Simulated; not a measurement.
# C3OSF4, HSE06: a self-consistent calculation at fixed positions

Program: an electronic-structure code (development build), plane waves with its own PAW datasets. The system is an isolated atom, molecule or cluster in a periodic box.

## Input

Lengths are in Å, energies in eV and positions fractional. Keys for the starting density, mixing and convergence are left out.

```yaml
crystal:
  lattice:
    - [10.290568, 0.0, 0.0]
    - [0.0, 10.244282, 0.0]
    - [0.0, 0.0, 13.159802]
  atoms:
    - { symbol: C, position: [0.455821669, 0.411520913, 0.374150744] }
    - { symbol: O, position: [0.563471876, 0.360839152, 0.412690058] }
    - { symbol: C, position: [0.601191609, 0.41545312, 0.522209794] }
    - { symbol: C, position: [0.618569041, 0.467551001, 0.594316848] }
    - { symbol: S, position: [0.640783863, 0.531519991, 0.719103807] }
    - { symbol: F, position: [0.472545052, 0.540242976, 0.36605995] }
    - { symbol: F, position: [0.359216137, 0.400905702, 0.440455916] }
    - { symbol: F, position: [0.426798778, 0.36578383, 0.280896193] }
    - { symbol: F, position: [0.523163224, 0.639160848, 0.71848968] }
kpoints:
  mp_grid: { grid: [1, 1, 1], shift: [0, 0, 0] }
magnetization:
  spin_polarized: false
scf:
  occupations: { method: fermi_dirac }
hamiltonian:
  pseudopotentials: { kind: paw }
  xc: hse06
basis:
  ecutwfc: 420
```

## Result

- Free energy: -5445.7704 eV per cell, -605.0856 eV per atom (its zero depends on the PAW datasets)
- Valence electrons: 52
- k-points at the start of the run: 1
- Spin: not polarised

Electrons near each atom are the smooth valence density's integral over a sphere (radii in Å: C 1.06, O 0.95, S 1.32, F 0.96). The spheres may overlap, only waves up to 11 Å⁻¹ are summed, and the values aren't ionic charges.

| Atom | Electrons |
|---|---|
| C 1 | 6.22 |
| O 2 | 5.91 |
| C 3 | 4.58 |
| C 4 | 4.75 |
| S 5 | 5.87 |
| F 6 | 6.92 |
| F 7 | 6.91 |
| F 8 | 6.86 |
| F 9 | 6.76 |

Long-wave Fourier components of the smooth valence density, as its integral over the cell times exp(-iG·r), in electrons:

| h k l | d, Å | Re | Im |
|---|---|---|---|
| 0 0 1 | 13.160 | -29.6 | -5.21 |
| 1 0 0 | 10.291 | -42.3 | 1.74 |
| 0 1 0 | 10.244 | -40.4 | -10.1 |
| 1 0 1 | 8.106 | 11.8 | 5.67 |
| 1 0 -1 | 8.106 | 35.4 | -6.08 |
| 0 1 1 | 8.084 | 9.38 | 13.4 |
| 0 1 -1 | 8.084 | 37.7 | 6.14 |
| 1 1 0 | 7.260 | 28.7 | 5.33 |
| 1 -1 0 | 7.260 | 36.2 | -9.29 |
| 0 0 2 | 6.580 | -5.48 | 13.2 |
| 1 1 1 | 6.357 | 4.11 | -10.2 |
| 1 1 -1 | 6.357 | -39.9 | -3.90 |
| 1 -1 1 | 6.357 | -21.9 | 1.42 |
| 1 -1 -1 | 6.357 | -17.1 | 13.5 |

This state isn't known to be the ground state.
